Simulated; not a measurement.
# Co2O6BaPr, r2SCAN: a self-consistent calculation at fixed positions

Program: an electronic-structure code (development build), plane waves with its own PAW datasets. The cell is a slab in vacuum. It was generated, and needn't be a real material.

## Input

Lengths are in Å, energies in eV and positions fractional. Keys for the starting density, mixing and convergence are left out.

```yaml
crystal:
  lattice:
    - [7.702195, 0.0, 0.0]
    - [0.000952, 3.928458, 0.0]
    - [0.0, 0.0, 16.145308]
  atoms:
    - { symbol: Co, position: [0.250907, 0.488319, 0.056309] }
    - { symbol: Co, position: [0.72166, 0.513615, 0.064022] }
    - { symbol: O, position: [0.212451, 0.479493, 0.170758] }
    - { symbol: O, position: [0.238995, 0.997928, 0.05653] }
    - { symbol: O, position: [0.794802, 0.495834, 0.180116] }
    - { symbol: O, position: [0.788406, 0.987644, 0.064191] }
    - { symbol: Ba, position: [0.99105, 0.02695, 0.187244] }
    - { symbol: Pr, position: [0.52217, 0.992135, 0.174469] }
    - { symbol: O, position: [0.990573, 0.522341, 0.057805] }
    - { symbol: O, position: [0.50076, 0.524083, 0.059798] }
kpoints:
  mp_grid: { grid: [3, 5, 1], shift: [0.5, 0.0, 0.0] }
magnetization:
  spin_polarized: false
scf:
  occupations: { method: cold, width: 0.0215 }
  lower_state_search: standard
hamiltonian:
  pseudopotentials: { kind: paw }
  xc: r2scan
basis:
  ecutwfc: 500
```

## Result

- Free energy: -26582.0131 eV per cell, -2658.2013 eV per atom (its zero depends on the PAW datasets)
- Energy extrapolated to zero smearing: -26582.0133 eV per cell
- Valence electrons: 93
- k-points at the start of the run: 8
- Spin: not polarised

Electrons near each atom are the smooth valence density's integral over a sphere (radii in Å: Co 1.39, O 0.95, Ba 1.40, Pr 1.40). The spheres may overlap, only waves up to 11 Å⁻¹ are summed, and the values aren't ionic charges.

| Atom | Electrons |
|---|---|
| Co 1 | 17.03 |
| Co 2 | 17.40 |
| O 3 | 5.59 |
| O 4 | 5.55 |
| O 5 | 5.61 |
| O 6 | 5.54 |
| Ba 7 | 7.49 |
| Pr 8 | 10.24 |
| O 9 | 5.49 |
| O 10 | 5.72 |

Long-wave Fourier components of the smooth valence density, as its integral over the cell times exp(-iG·r), in electrons:

| h k l | d, Å | Re | Im |
|---|---|---|---|
| 0 0 1 | 16.145 | 68.4 | -51.5 |
| 0 0 2 | 8.073 | 21.3 | -62.6 |
| 1 0 0 | 7.702 | -0.61 | 1.87 |
| 1 0 1 | 6.952 | 1.38 | -0.05 |
| 1 0 -1 | 6.952 | -4.08 | 0.26 |
| 1 0 2 | 5.573 | 0.56 | -1.51 |
| 1 0 -2 | 5.573 | -4.10 | -4.30 |
| 0 0 3 | 5.382 | -4.70 | -41.5 |
| 1 0 3 | 4.412 | -0.07 | -1.10 |
| 1 0 -3 | 4.412 | 0.02 | -6.47 |
| 0 0 4 | 4.036 | -2.48 | -25.4 |
| 0 1 0 | 3.929 | -25.0 | 0.84 |
| 2 0 0 | 3.851 | -22.8 | -3.50 |
| 0 1 1 | 3.817 | -24.7 | 9.54 |

This state isn't known to be the ground state.
